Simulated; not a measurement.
# As4Pa2, PBE with spin-orbit coupling: a self-consistent calculation at fixed positions

Program: an electronic-structure code (development build), plane waves with its own PAW datasets. The cell is strained, with displaced atoms. It was generated, and needn't be a real material.

## Input

Lengths are in Å, energies in eV and positions fractional. Keys for the starting density, mixing and convergence are left out.

```yaml
crystal:
  lattice:
    - [3.849018, 0.045807, -0.043506]
    - [0.045807, 3.985789, 0.003622]
    - [-0.089106, 0.007418, 8.247946]
  atoms:
    - { symbol: As, position: [0.001596, 0.514405, 0.327439] }
    - { symbol: As, position: [0.546819, 0.029481, 0.657996] }
    - { symbol: As, position: [0.044718, 0.991602, 0.996902] }
    - { symbol: As, position: [0.479315, 0.475343, 0.99661] }
    - { symbol: Pa, position: [0.012682, 0.490842, 0.764456] }
    - { symbol: Pa, position: [0.445238, 0.977609, 0.229759] }
kpoints:
  mp_grid: { grid: [5, 5, 3], shift: [0.5, 0.0, 0.5] }
magnetization:
  noncollinear: true
  spin_orbit: true
scf:
  occupations: { method: cold, width: 0.0292 }
hamiltonian:
  pseudopotentials: { kind: paw_fr }
  xc: pbe
basis:
  ecutwfc: 420
```

## Result

- Free energy: -46880.8952 eV per cell, -7813.4825 eV per atom (its zero depends on the PAW datasets)
- Energy extrapolated to zero smearing: -46880.8951 eV per cell
- Valence electrons: 86
- k-points at the start of the run: 38
- Spin: spinor wavefunctions, with every site's spin moment under 0.01 μB

Electrons near each atom are the smooth valence density's integral over a sphere (radii in Å: As 1.40, Pa 1.40). The spheres may overlap, only waves up to 11 Å⁻¹ are summed, and the values aren't ionic charges.

| Atom | Electrons |
|---|---|
| As 1 | 14.26 |
| As 2 | 14.22 |
| As 3 | 14.69 |
| As 4 | 14.60 |
| Pa 5 | 9.91 |
| Pa 6 | 9.98 |

Long-wave Fourier components of the smooth valence density, as its integral over the cell times exp(-iG·r), in electrons:

| h k l | d, Å | Re | Im |
|---|---|---|---|
| 0 0 1 | 8.246 | 16.3 | -0.04 |
| 0 0 2 | 4.123 | -2.10 | -0.61 |
| 0 1 0 | 3.985 | -0.08 | -1.72 |
| 1 0 0 | 3.848 | 0.52 | -4.34 |
| 0 1 1 | 3.591 | 3.47 | 6.49 |
| 0 1 -1 | 3.585 | -4.39 | -7.29 |
| 1 0 -1 | 3.517 | 4.44 | 0.60 |
| 1 0 1 | 3.458 | -4.16 | -13.8 |
| 0 1 2 | 2.869 | -0.33 | -20.1 |
| 0 1 -2 | 2.862 | 3.96 | 17.8 |
| 1 0 -2 | 2.845 | -4.83 | -21.8 |
| 1 1 0 | 2.801 | -7.05 | 4.09 |
| 1 0 2 | 2.783 | 0.17 | 14.8 |
| 0 0 3 | 2.749 | 34.8 | 3.59 |

This state isn't known to be the ground state.
